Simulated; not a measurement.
# CePt3, PBE: a self-consistent calculation at fixed positions

Program: an electronic-structure code (development build), plane waves with its own PAW datasets. The cell is a known structure type with other elements put in, then strained and with its atoms displaced. It was generated, and needn't be a real material.

## Input

Lengths are in Å, energies in eV and positions fractional. Keys for the starting density, mixing and convergence are left out.

```yaml
crystal:
  lattice:
    - [4.19191, -0.003817, 0.069758]
    - [-0.003817, 4.137645, -0.07275]
    - [0.069758, -0.07275, 4.182428]
  atoms:
    - { symbol: Ce, position: [0.966806, 0.993327, 0.991818] }
    - { symbol: Pt, position: [0.070501, 0.484714, 0.490223] }
    - { symbol: Pt, position: [0.500024, 0.012391, 0.480941] }
    - { symbol: Pt, position: [0.514534, 0.54205, 0.961967] }
kpoints:
  mp_grid: { grid: [4, 4, 4], shift: [0.5, 0.0, 0.5] }
magnetization:
  spin_polarized: false
scf:
  occupations: { method: fermi_dirac }
  lower_state_search: "off"
hamiltonian:
  pseudopotentials: { kind: paw }
  xc: pbe
basis:
  ecutwfc: 420
```

## Result

- Free energy: -44147.9670 eV per cell, -11036.9917 eV per atom (its zero depends on the PAW datasets)
- Energy extrapolated to zero smearing: -44147.9073 eV per cell
- Valence electrons: 66
- k-points at the start of the run: 32
- Spin: not polarised

Electrons near each atom are the smooth valence density's integral over a sphere (radii in Å: Ce 1.40, Pt 1.40). The spheres may overlap, only waves up to 11 Å⁻¹ are summed, and the values aren't ionic charges.

| Atom | Electrons |
|---|---|
| Ce 1 | 9.58 |
| Pt 2 | 17.03 |
| Pt 3 | 17.04 |
| Pt 4 | 17.04 |

Long-wave Fourier components of the smooth valence density, as its integral over the cell times exp(-iG·r), in electrons:

| h k l | d, Å | Re | Im |
|---|---|---|---|
| 1 0 0 | 4.190 | -8.04 | -3.12 |
| 0 0 1 | 4.179 | -6.92 | 1.12 |
| 0 1 0 | 4.136 | -6.15 | 1.51 |
| 1 0 1 | 3.009 | -5.65 | 4.95 |
| 0 1 -1 | 2.992 | -4.74 | 7.72 |
| 1 -1 0 | 2.945 | -4.96 | 7.23 |
| 1 1 0 | 2.942 | -6.43 | 1.81 |
| 1 0 -1 | 2.911 | -4.50 | 7.93 |
| 0 1 1 | 2.889 | -6.38 | 1.90 |
| 1 -1 1 | 2.464 | 27.2 | 1.84 |
| 1 1 -1 | 2.407 | 25.8 | -9.21 |
| 1 1 1 | 2.404 | 27.6 | -2.19 |
| 1 -1 -1 | 2.354 | 25.8 | -5.22 |
| 2 0 0 | 2.095 | 19.6 | -5.92 |

This state isn't known to be the ground state.
